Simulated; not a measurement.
# TmLi2O2, PBE: a self-consistent calculation at fixed positions

Program: an electronic-structure code (development build), plane waves with its own PAW datasets. The cell is a known structure type with other elements put in, then strained and with its atoms displaced. It was generated, and needn't be a real material.

## Input

Lengths are in Å, energies in eV and positions fractional. Keys for the starting density, mixing and convergence are left out.

```yaml
crystal:
  lattice:
    - [0.000946, 3.044582, -0.000121]
    - [4.119104, 0.001273, -0.00773]
    - [2.069345, 1.523125, -4.962097]
  atoms:
    - { symbol: Tm, position: [0.988044, 0.496544, 0.980226] }
    - { symbol: Li, position: [0.288613, 0.780796, 0.404766] }
    - { symbol: Li, position: [0.733673, 0.21098, 0.561908] }
    - { symbol: O, position: [0.340886, 0.371649, 0.263261] }
    - { symbol: O, position: [0.632118, 0.651283, 0.711315] }
kpoints:
  mp_grid: { grid: [6, 5, 4], shift: [0.0, 0.0, 0.5] }
magnetization:
  spin_polarized: false
scf:
  occupations: { method: fermi_dirac }
  lower_state_search: "off"
hamiltonian:
  pseudopotentials: { kind: paw }
  xc: pbe
basis:
  ecutwfc: 420
```

## Result

- Free energy: -14460.1528 eV per cell, -2892.0306 eV per atom (its zero depends on the PAW datasets)
- Energy extrapolated to zero smearing: -14459.9726 eV per cell
- Valence electrons: 41
- k-points at the start of the run: 60
- Spin: not polarised

Electrons near each atom are the smooth valence density's integral over a sphere (radii in Å: Tm 1.40, Li 1.40, O 0.95). The spheres may overlap, only waves up to 11 Å⁻¹ are summed, and the values aren't ionic charges.

| Atom | Electrons |
|---|---|
| Tm 1 | 21.64 |
| Li 2 | 3.03 |
| Li 3 | 3.08 |
| O 4 | 5.76 |
| O 5 | 5.78 |

Long-wave Fourier components of the smooth valence density, as its integral over the cell times exp(-iG·r), in electrons:

| h k l | d, Å | Re | Im |
|---|---|---|---|
| 0 0 1 | 4.958 | 13.4 | 1.83 |
| 0 1 1 | 3.809 | -23.2 | -2.47 |
| 0 1 0 | 3.799 | -23.4 | 0.11 |
| 1 0 1 | 2.911 | 7.95 | 2.02 |
| 1 0 0 | 2.910 | 9.35 | 0.74 |
| 0 1 2 | 2.583 | -9.20 | -3.79 |
| 0 1 -1 | 2.573 | -9.51 | 0.56 |
| 0 0 2 | 2.479 | 8.06 | 2.65 |
| 1 1 1 | 2.449 | -9.15 | -2.52 |
| 1 -1 0 | 2.448 | -9.53 | 0.80 |
| 1 0 2 | 2.240 | 20.2 | 5.82 |
| 1 0 -1 | 2.239 | 21.0 | -0.93 |
| 1 1 2 | 2.198 | -10.0 | -3.97 |
| 1 -1 -1 | 2.197 | -11.2 | 0.22 |

This state isn't known to be the ground state.
